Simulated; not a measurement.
# Pr3Mg2Pt3, a composed functional: a self-consistent calculation at fixed positions

Program: an electronic-structure code (development build), plane waves with its own PAW datasets. The cell is a crystal's, with a point defect. It was generated, and needn't be a real material.

## Input

Lengths are in Å, energies in eV and positions fractional. Keys for the starting density, mixing and convergence are left out.

```yaml
crystal:
  lattice:
    - [7.69862, 0.002607, -0.073559]
    - [-3.847052, 6.521519, 0.15297]
    - [-0.040347, 0.07359, 4.162564]
  atoms:
    - { symbol: Pr, position: [0.589778, 0.98926, 0.959449] }
    - { symbol: Pr, position: [0.415174, 0.410704, 0.999731] }
    - { symbol: Pr, position: [0.022533, 0.579822, 0.955399] }
    - { symbol: Mg, position: [0.218857, 0.997633, 0.518362] }
    - { symbol: Mg, position: [0.750675, 0.73523, 0.516596] }
    - { symbol: Pt, position: [0.994835, 0.015836, 0.039549] }
    - { symbol: Pt, position: [0.638413, 0.33255, 0.483333] }
    - { symbol: Pt, position: [0.315246, 0.648711, 0.521158] }
kpoints:
  mp_grid: { grid: [3, 3, 4], shift: [0.0, 0.5, 0.0] }
magnetization:
  spin_polarized: false
scf:
  occupations: { method: fermi_dirac }
  lower_state_search: "off"
hamiltonian:
  pseudopotentials: { kind: paw }
  xc: { exchange: { rpbe: 0.15, pbe: 0.85 }, correlation: pbe }
basis:
  ecutwfc: 420
```

## Result

- Free energy: -62235.8877 eV per cell, -7779.4860 eV per atom (its zero depends on the PAW datasets)
- Energy extrapolated to zero smearing: -62235.1569 eV per cell
- Valence electrons: 113
- k-points at the start of the run: 19
- Spin: not polarised

Electrons near each atom are the smooth valence density's integral over a sphere (radii in Å: Pr 1.40, Mg 1.40, Pt 1.40). The spheres may overlap, only waves up to 11 Å⁻¹ are summed, and the values aren't ionic charges.

| Atom | Electrons |
|---|---|
| Pr 1 | 10.38 |
| Pr 2 | 10.45 |
| Pr 3 | 10.42 |
| Mg 4 | 9.01 |
| Mg 5 | 9.03 |
| Pt 6 | 16.88 |
| Pt 7 | 16.95 |
| Pt 8 | 16.98 |

Long-wave Fourier components of the smooth valence density, as its integral over the cell times exp(-iG·r), in electrons:

| h k l | d, Å | Re | Im |
|---|---|---|---|
| 1 0 0 | 6.632 | -6.48 | -3.03 |
| 1 -1 0 | 6.625 | 5.24 | -6.65 |
| 0 1 0 | 6.520 | -0.94 | 6.68 |
| 0 0 1 | 4.160 | -6.61 | 3.04 |
| 2 -1 0 | 3.849 | 20.9 | 1.06 |
| 1 1 0 | 3.787 | 23.4 | 10.5 |
| 1 -2 0 | 3.783 | 31.3 | 2.80 |
| 1 -1 -1 | 3.579 | 10.7 | 17.8 |
| 0 1 1 | 3.565 | 9.14 | -10.5 |
| 1 0 1 | 3.526 | 20.4 | -1.14 |
| 1 0 -1 | 3.522 | 16.3 | 3.58 |
| 1 -1 1 | 3.469 | 7.11 | 6.34 |
| 0 1 -1 | 3.452 | 18.0 | -5.31 |
| 2 0 0 | 3.316 | -0.46 | -6.99 |

This state isn't known to be the ground state.
